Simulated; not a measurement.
# YKS2, HSE06: a self-consistent calculation at fixed positions

Program: an electronic-structure code (development build), plane waves with its own PAW datasets. The cell matches entry 2105803 of the Crystallography Open Database, at 0.980 times its volume per atom.

## Input

Lengths are in Å, energies in eV and positions fractional. Keys for the starting density, mixing and convergence are left out.

```yaml
crystal:
  lattice:
    - [3.99471, 0.0, 0.0]
    - [-1.997355, 3.459523, 0.0]
    - [0.0, -2.306345, 7.245895]
  atoms:
    - { symbol: "Y", position: [0.5, 0.0, 0.5] }
    - { symbol: K, position: [0.0, 0.0, 0.0] }
    - { symbol: S, position: [0.23444, 0.46888, 0.70332] }
    - { symbol: S, position: [0.76556, 0.53112, 0.29668] }
kpoints:
  mp_grid: { grid: [3, 3, 2], shift: [0, 0, 0] }
magnetization:
  spin_polarized: false
scf:
  occupations: { method: fermi_dirac }
hamiltonian:
  pseudopotentials: { kind: paw }
  xc: hse06
basis:
  ecutwfc: 420
```

## Result

The hybrid ran on the mesh above. Its free energy and density were then corrected to a 5×6×3 mesh, by adding the change that a PBE run showed between the two meshes.

- Free energy: -7203.1516 eV per cell, -1800.7879 eV per atom (its zero depends on the PAW datasets)
- Valence electrons: 32
- k-points at the start of the run: 8
- Spin: not polarised

Electrons near each atom are the smooth valence density's integral over a sphere (radii in Å: Y 1.40, K 1.40, S 1.32). The spheres may overlap, only waves up to 11 Å⁻¹ are summed, and the values aren't ionic charges.

| Atom | Electrons |
|---|---|
| Y 1 | 8.80 |
| K 2 | 7.87 |
| S 3 | 5.44 |
| S 4 | 5.44 |

Long-wave Fourier components of the smooth valence density, as its integral over the cell times exp(-iG·r), in electrons:

| h k l | d, Å | Re | Im |
|---|---|---|---|
| 0 0 1 | 7.246 | -4.53 | 0.00 |
| 0 0 2 | 3.623 | 6.19 | 0.00 |
| 0 1 -1 | 3.417 | 0.37 | 0.00 |
| 1 0 0 | 3.417 | 0.37 | 0.00 |
| 1 -1 0 | 3.417 | 0.37 | 0.00 |
| 0 1 0 | 3.297 | 5.04 | 0.00 |
| 1 0 -1 | 3.297 | 5.05 | 0.00 |
| 1 -1 1 | 3.297 | 5.05 | 0.00 |
| 0 1 -2 | 2.918 | 14.8 | 0.00 |
| 1 0 1 | 2.918 | 14.8 | 0.00 |
| 1 -1 -1 | 2.918 | 14.8 | 0.00 |
| 0 1 1 | 2.707 | 2.04 | 0.00 |
| 1 0 -2 | 2.707 | 2.04 | 0.00 |
| 1 -1 2 | 2.707 | 2.04 | 0.00 |

This state isn't known to be the ground state.
